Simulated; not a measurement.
# As2O6Ba6B2, r2SCAN: a self-consistent calculation at fixed positions

Program: an electronic-structure code (development build), plane waves with its own PAW datasets. The cell is a slab in vacuum. It was generated, and needn't be a real material.

## Input

Lengths are in Å, energies in eV and positions fractional. Keys for the starting density, mixing and convergence are left out.

```yaml
crystal:
  lattice:
    - [5.379465, 0.0, 0.0]
    - [0.05133, -13.244674, 0.0]
    - [0.0, 0.0, 17.38449]
  atoms:
    - { symbol: As, position: [0.596899, 0.993171, 0.219699] }
    - { symbol: As, position: [0.579948, 0.493444, 0.213498] }
    - { symbol: O, position: [0.080576, 0.243076, 0.235192] }
    - { symbol: O, position: [0.302264, 0.755081, 0.091208] }
    - { symbol: O, position: [0.809138, 0.249503, 0.080985] }
    - { symbol: O, position: [0.135794, 0.748261, 0.209586] }
    - { symbol: O, position: [0.377482, 0.2493, 0.076987] }
    - { symbol: O, position: [0.872551, 0.745353, 0.091611] }
    - { symbol: Ba, position: [0.109897, 0.098746, 0.128721] }
    - { symbol: Ba, position: [0.595875, 0.595316, 0.035352] }
    - { symbol: Ba, position: [0.086884, 0.399236, 0.124606] }
    - { symbol: Ba, position: [0.596654, 0.902174, 0.040004] }
    - { symbol: B, position: [0.091576, 0.745629, 0.129184] }
    - { symbol: B, position: [0.607572, 0.248046, 0.039446] }
    - { symbol: Ba, position: [0.581873, 0.245812, 0.21473] }
    - { symbol: Ba, position: [0.593392, 0.743932, 0.218595] }
kpoints:
  mp_grid: { grid: [4, 2, 1], shift: [0.0, 0.5, 0.0] }
magnetization:
  spin_polarized: false
scf:
  occupations: { method: fermi_dirac }
  lower_state_search: "off"
hamiltonian:
  pseudopotentials: { kind: paw }
  xc: r2scan
basis:
  ecutwfc: 500
```

## Result

- Free energy: -49252.1002 eV per cell, -3078.2563 eV per atom (its zero depends on the PAW datasets)
- Energy extrapolated to zero smearing: -49251.9016 eV per cell
- Valence electrons: 132
- k-points at the start of the run: 4
- Spin: not polarised

Electrons near each atom are the smooth valence density's integral over a sphere (radii in Å: As 1.40, O 0.95, Ba 1.40, B 1.15). The spheres may overlap, only waves up to 11 Å⁻¹ are summed, and the values aren't ionic charges.

| Atom | Electrons |
|---|---|
| As 1 | 13.89 |
| As 2 | 13.92 |
| O 3 | 5.52 |
| O 4 | 5.92 |
| O 5 | 5.92 |
| O 6 | 5.81 |
| O 7 | 5.83 |
| O 8 | 5.90 |
| Ba 9 | 7.38 |
| Ba 10 | 7.33 |
| Ba 11 | 7.37 |
| Ba 12 | 7.34 |
| B 13 | 5.58 |
| B 14 | 4.45 |
| Ba 15 | 7.41 |
| Ba 16 | 7.40 |

Long-wave Fourier components of the smooth valence density, as its integral over the cell times exp(-iG·r), in electrons:

| h k l | d, Å | Re | Im |
|---|---|---|---|
| 0 0 1 | 17.384 | 69.3 | -93.1 |
| 0 1 0 | 13.245 | 0.09 | -0.54 |
| 0 1 1 | 10.535 | -3.77 | 1.35 |
| 0 1 -1 | 10.535 | 2.25 | 2.47 |
| 0 0 2 | 8.692 | -25.1 | -72.0 |
| 0 1 2 | 7.267 | -2.44 | 5.35 |
| 0 1 -2 | 7.267 | 0.33 | 4.01 |
| 0 2 0 | 6.622 | -17.6 | 0.61 |
| 0 2 1 | 6.189 | -14.7 | 8.66 |
| 0 2 -1 | 6.189 | -16.1 | -8.24 |
| 0 0 3 | 5.795 | -30.7 | -1.54 |
| 1 0 0 | 5.379 | -24.9 | 13.9 |
| 0 1 3 | 5.309 | 1.25 | 4.56 |
| 0 1 -3 | 5.309 | 0.04 | 2.69 |

This state isn't known to be the ground state.
